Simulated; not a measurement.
# NaBiF3, a composed functional: a self-consistent calculation at fixed positions

Program: an electronic-structure code (development build), plane waves with its own PAW datasets. The cell is a known structure type with other elements put in, then strained and with its atoms displaced. It was generated, and needn't be a real material.

## Input

Lengths are in Å, energies in eV and positions fractional. Keys for the starting density, mixing and convergence are left out.

```yaml
crystal:
  lattice:
    - [4.007368, 0.007573, -0.066847]
    - [0.007573, 3.975765, 0.022557]
    - [-0.066847, 0.022557, 3.934747]
  atoms:
    - { symbol: Na, position: [0.497154, 0.484716, 0.494701] }
    - { symbol: Bi, position: [0.985509, 0.056333, 0.042402] }
    - { symbol: F, position: [0.543241, 0.978601, 0.015304] }
    - { symbol: F, position: [0.977666, 0.521875, 0.971591] }
    - { symbol: F, position: [0.016704, 0.011241, 0.538924] }
kpoints:
  mp_grid: { grid: [5, 5, 5], shift: [0.0, 0.0, 0.5] }
magnetization:
  spin_polarized: false
scf:
  occupations: { method: fermi_dirac }
  lower_state_search: "off"
hamiltonian:
  pseudopotentials: { kind: paw }
  xc:
    exchange: { pbe: { weight: 1.0, kappa: 0.484, mu: 0.2478 } }
    correlation: { pbe: { weight: 1.0, beta: 0.0605 } }
basis:
  ecutwfc: 420
```

## Result

- Free energy: -16332.5295 eV per cell, -3266.5059 eV per atom (its zero depends on the PAW datasets)
- Energy extrapolated to zero smearing: -16332.5022 eV per cell
- Valence electrons: 45
- k-points at the start of the run: 63
- Spin: not polarised

Electrons near each atom are the smooth valence density's integral over a sphere (radii in Å: Na 1.40, Bi 1.40, F 0.96). The spheres may overlap, only waves up to 11 Å⁻¹ are summed, and the values aren't ionic charges.

| Atom | Electrons |
|---|---|
| Na 1 | 8.39 |
| Bi 2 | 14.07 |
| F 3 | 6.93 |
| F 4 | 6.90 |
| F 5 | 6.91 |

Long-wave Fourier components of the smooth valence density, as its integral over the cell times exp(-iG·r), in electrons:

| h k l | d, Å | Re | Im |
|---|---|---|---|
| 1 0 0 | 4.006 | 8.85 | 2.55 |
| 0 1 0 | 3.975 | 8.10 | -2.95 |
| 0 0 1 | 3.933 | 8.36 | -0.94 |
| 1 0 -1 | 2.855 | 8.36 | 2.44 |
| 1 1 0 | 2.828 | 8.25 | -1.47 |
| 1 -1 0 | 2.816 | 8.50 | 3.03 |
| 0 1 1 | 2.812 | 7.37 | -1.83 |
| 0 1 -1 | 2.780 | 8.66 | 1.72 |
| 1 0 1 | 2.760 | 8.65 | 4.27 |
| 1 -1 -1 | 2.325 | -14.9 | 4.38 |
| 1 1 -1 | 2.313 | -13.8 | 0.20 |
| 1 1 1 | 2.279 | -14.0 | -1.63 |
| 1 -1 1 | 2.256 | -12.6 | 2.59 |
| 2 0 0 | 2.003 | 21.0 | -0.89 |

This state isn't known to be the ground state.
